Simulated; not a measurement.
# Sr6Ge4N4, PBE: a self-consistent calculation at fixed positions

Program: an electronic-structure code (development build), plane waves with its own PAW datasets. The cell matches entry 1005027 of the Crystallography Open Database, at 1.009 times its volume per atom.

## Input

Lengths are in Å, energies in eV and positions fractional. Keys for the starting density, mixing and convergence are left out.

```yaml
crystal:
  lattice:
    - [9.05916, 0.0, 0.0]
    - [0.0, 3.894677, 0.0]
    - [-3.690745, 0.0, 8.945559]
  atoms:
    - { symbol: Sr, position: [0.3165, 0.25, 0.9442] }
    - { symbol: Sr, position: [0.6835, 0.75, 0.0558] }
    - { symbol: Sr, position: [0.5202, 0.25, 0.6701] }
    - { symbol: Sr, position: [0.4798, 0.75, 0.3299] }
    - { symbol: Sr, position: [0.1175, 0.25, 0.3522] }
    - { symbol: Sr, position: [0.8825, 0.75, 0.6478] }
    - { symbol: Ge, position: [0.758, 0.25, 0.3485] }
    - { symbol: Ge, position: [0.242, 0.75, 0.6515] }
    - { symbol: Ge, position: [0.9155, 0.25, 0.9441] }
    - { symbol: Ge, position: [0.0845, 0.75, 0.0559] }
    - { symbol: "N", position: [0.6804, 0.25, 0.5108] }
    - { symbol: "N", position: [0.3196, 0.75, 0.4892] }
    - { symbol: "N", position: [0.5733, 0.25, 0.1784] }
    - { symbol: "N", position: [0.4267, 0.75, 0.8216] }
kpoints:
  mp_grid: { grid: [2, 5, 2], shift: [0.5, 0.0, 0.5] }
magnetization:
  spin_polarized: false
scf:
  occupations: { method: fermi_dirac }
  lower_state_search: "off"
hamiltonian:
  pseudopotentials: { kind: paw }
  xc: pbe
basis:
  ecutwfc: 420
```

## Result

- Free energy: -39990.4651 eV per cell, -2856.4618 eV per atom (its zero depends on the PAW datasets)
- Energy extrapolated to zero smearing: -39990.4285 eV per cell
- Valence electrons: 136
- k-points at the start of the run: 6
- Spin: not polarised

Electrons near each atom are the smooth valence density's integral over a sphere (radii in Å: Sr 1.40, Ge 1.40, N 1.02). The spheres may overlap, only waves up to 11 Å⁻¹ are summed, and the values aren't ionic charges.

| Atom | Electrons |
|---|---|
| Sr 1 | 8.10 |
| Sr 2 | 8.10 |
| Sr 3 | 8.15 |
| Sr 4 | 8.15 |
| Sr 5 | 8.06 |
| Sr 6 | 8.06 |
| Ge 7 | 13.49 |
| Ge 8 | 13.49 |
| Ge 9 | 13.01 |
| Ge 10 | 13.01 |
| N 11 | 4.76 |
| N 12 | 4.76 |
| N 13 | 4.82 |
| N 14 | 4.82 |

Long-wave Fourier components of the smooth valence density, as its integral over the cell times exp(-iG·r), in electrons:

| h k l | d, Å | Re | Im |
|---|---|---|---|
| 0 0 1 | 8.946 | 1.60 | 0.00 |
| 1 0 0 | 8.374 | -0.26 | 0.00 |
| 1 0 -1 | 7.768 | 0.64 | 0.00 |
| 1 0 1 | 5.203 | 27.9 | 0.00 |
| 1 0 -2 | 4.774 | 23.8 | 0.00 |
| 2 0 -1 | 4.510 | 38.6 | 0.00 |
| 0 0 2 | 4.473 | 12.9 | 0.00 |
| 2 0 0 | 4.187 | -6.52 | 0.00 |
| 2 0 -2 | 3.884 | 11.8 | 0.00 |
| 0 1 1 | 3.571 | -11.6 | 0.00 |
| 0 1 -1 | 3.571 | 11.6 | 0.00 |
| 1 1 0 | 3.531 | 26.4 | 0.00 |
| 1 -1 0 | 3.531 | -26.4 | 0.00 |
| 1 1 -1 | 3.482 | -7.19 | 0.00 |

This state isn't known to be the ground state.
